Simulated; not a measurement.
# Rh2Nb6, revPBE: a self-consistent calculation at fixed positions

Program: an electronic-structure code (development build), plane waves with its own PAW datasets. The cell is a known structure type with other elements put in, at an estimated volume. It was generated, and needn't be a real material.

## Input

Lengths are in Å, energies in eV and positions fractional. Keys for the starting density, mixing and convergence are left out.

```yaml
crystal:
  lattice:
    - [5.14855946, 0.0, 0.0]
    - [0.0, 5.14855946, 0.0]
    - [0.0, 0.0, 5.14855946]
  atoms:
    - { symbol: Rh, position: [0.0, 0.0, 0.0], spin: 1, spin_axis: [0.44721, 0.0, 0.89443] }
    - { symbol: Rh, position: [0.5, 0.5, 0.5], spin: 1, spin_axis: [0.44721, 0.0, -0.89443] }
    - { symbol: Nb, position: [0.25, 0.0, 0.5], spin: 1, spin_axis: [0.44721, 0.0, 0.89443] }
    - { symbol: Nb, position: [0.5, 0.75, 0.0], spin: 1, spin_axis: [0.44721, 0.0, -0.89443] }
    - { symbol: Nb, position: [0.75, 0.0, 0.5], spin: 1, spin_axis: [0.44721, 0.0, 0.89443] }
    - { symbol: Nb, position: [0.5, 0.25, 0.0], spin: 1, spin_axis: [0.44721, 0.0, -0.89443] }
    - { symbol: Nb, position: [0.0, 0.5, 0.75], spin: 1, spin_axis: [0.44721, 0.0, 0.89443] }
    - { symbol: Nb, position: [0.0, 0.5, 0.25], spin: 1, spin_axis: [0.44721, 0.0, -0.89443] }
kpoints:
  mp_grid: { grid: [4, 4, 4], shift: [0.5, 0.5, 0.5] }
magnetization:
  noncollinear: true
  spin_orbit: false
scf:
  occupations: { method: gaussian, width: 0.0162 }
hamiltonian:
  pseudopotentials: { kind: paw }
  xc: revpbe
basis:
  ecutwfc: 420
```

## Result

- Free energy: -40161.6497 eV per cell, -5020.2062 eV per atom (its zero depends on the PAW datasets)
- Energy extrapolated to zero smearing: -40161.6485 eV per cell
- Valence electrons: 112
- k-points at the start of the run: 6
- Spin: spinor wavefunctions
- Total spin moment of the cell: about (0.5, 0.0, 0.0) μB

Electrons near each atom are the smooth valence density's integral over a sphere (radii in Å: Rh 1.40, Nb 1.40). The spheres may overlap, only waves up to 11 Å⁻¹ are summed, and the values aren't ionic charges. The spin moments are the program's own, under a smooth weight round each atom that overlaps its neighbours', so an atom can show some of a neighbour's spin and they needn't add up to the total.

| Atom | Electrons | Spin moment (x, y, z), μB |
|---|---|---|
| Rh 1 | 16.39 | 0.02, 0.00, 0.00 |
| Rh 2 | 16.39 | 0.02, 0.00, 0.00 |
| Nb 3 | 11.49 | 0.05, 0.00, 0.00 |
| Nb 4 | 11.49 | 0.05, 0.00, 0.00 |
| Nb 5 | 11.49 | 0.05, 0.00, 0.00 |
| Nb 6 | 11.49 | 0.05, 0.00, 0.00 |
| Nb 7 | 11.49 | 0.05, 0.00, 0.00 |
| Nb 8 | 11.49 | 0.05, 0.00, 0.00 |

Long-wave Fourier components of the smooth valence density, as its integral over the cell times exp(-iG·r), in electrons:

| h k l | d, Å | Re | Im |
|---|---|---|---|
| 0 1 1 | 3.641 | 8.17 | 0.00 |
| 0 1 -1 | 3.641 | 8.17 | 0.00 |
| 1 0 1 | 3.641 | 8.17 | 0.00 |
| 1 0 -1 | 3.641 | 8.17 | 0.00 |
| 1 1 0 | 3.641 | 8.17 | 0.00 |
| 1 -1 0 | 3.641 | 8.17 | 0.00 |
| 0 0 2 | 2.574 | 30.0 | 0.00 |
| 0 2 0 | 2.574 | 30.0 | 0.00 |
| 2 0 0 | 2.574 | 30.0 | 0.00 |
| 0 1 2 | 2.303 | 18.9 | 0.00 |
| 0 1 -2 | 2.303 | 18.9 | 0.00 |
| 0 2 1 | 2.303 | -18.9 | 0.00 |
| 0 2 -1 | 2.303 | -18.9 | 0.00 |
| 1 0 2 | 2.303 | -18.9 | 0.00 |

This state isn't known to be the ground state.
